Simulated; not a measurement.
# F6CrHg, r2SCAN: a self-consistent calculation at fixed positions

Program: an electronic-structure code (development build), plane waves with its own PAW datasets. The cell is a slab in vacuum. It was generated, and needn't be a real material.

## Input

Lengths are in Å, energies in eV and positions fractional. Keys for the starting density, mixing and convergence are left out.

```yaml
crystal:
  lattice:
    - [5.641562, 0.0, 0.0]
    - [-2.415335, -4.74099, 0.0]
    - [0.0, 0.0, 13.526234]
  atoms:
    - { symbol: F, position: [0.54856, 0.927698, 0.295365] }
    - { symbol: F, position: [0.622544, 0.445415, 0.193212] }
    - { symbol: F, position: [0.700152, 0.028991, 0.095975] }
    - { symbol: F, position: [0.102407, 0.537952, 0.138142] }
    - { symbol: F, position: [0.01943, 0.022873, 0.236881] }
    - { symbol: F, position: [0.204298, 0.101901, 0.022204] }
    - { symbol: Cr, position: [0.813651, 0.232627, 0.218521] }
    - { symbol: Hg, position: [0.453368, 0.571149, 0.055683] }
kpoints:
  mp_grid: { grid: [4, 4, 1], shift: [0.5, 0.0, 0.0] }
magnetization:
  spin_polarized: true
scf:
  occupations: { method: gaussian, width: 0.0288 }
hamiltonian:
  pseudopotentials: { kind: paw }
  xc: r2scan
basis:
  ecutwfc: 500
```

## Result

- Free energy: -22065.7202 eV per cell, -2758.2150 eV per atom (its zero depends on the PAW datasets)
- Energy extrapolated to zero smearing: -22065.7202 eV per cell
- Valence electrons: 76
- k-points at the start of the run: 8
- Spin: collinear
- Total spin moment of the cell: about 2.0 μB

Electrons near each atom are the smooth valence density's integral over a sphere (radii in Å: F 0.96, Cr 1.40, Hg 1.40). The spheres may overlap, only waves up to 11 Å⁻¹ are summed, and the values aren't ionic charges. The spin moments are the program's own, from other spheres that don't overlap.

| Atom | Electrons | Spin moment, μB |
|---|---|---|
| F 1 | 6.61 | -0.05 |
| F 2 | 6.68 | -0.02 |
| F 3 | 6.67 | 0.01 |
| F 4 | 6.68 | -0.02 |
| F 5 | 6.60 | -0.10 |
| F 6 | 6.57 | -0.06 |
| Cr 7 | 13.45 | 1.89 |
| Hg 8 | 18.24 | -0.01 |

Long-wave Fourier components of the smooth valence density, as its integral over the cell times exp(-iG·r), in electrons:

| h k l | d, Å | Re | Im |
|---|---|---|---|
| 0 0 1 | 13.526 | 39.0 | -50.2 |
| 0 0 2 | 6.763 | -7.37 | -33.0 |
| 1 0 0 | 5.027 | -10.6 | 7.27 |
| 0 1 0 | 4.741 | -1.62 | -7.97 |
| 1 0 1 | 4.712 | 4.07 | -3.15 |
| 1 0 -1 | 4.712 | -22.6 | -6.89 |
| 1 -1 0 | 4.664 | 3.05 | 19.1 |
| 0 0 3 | 4.509 | -1.83 | -3.23 |
| 0 1 1 | 4.474 | -18.5 | -3.41 |
| 0 1 -1 | 4.474 | -1.44 | 0.86 |
| 1 -1 1 | 4.409 | 22.8 | 16.2 |
| 1 -1 -1 | 4.409 | -1.80 | 3.89 |
| 1 0 2 | 4.034 | -9.32 | -16.6 |
| 1 0 -2 | 4.034 | -15.1 | -22.0 |

This state isn't known to be the ground state.
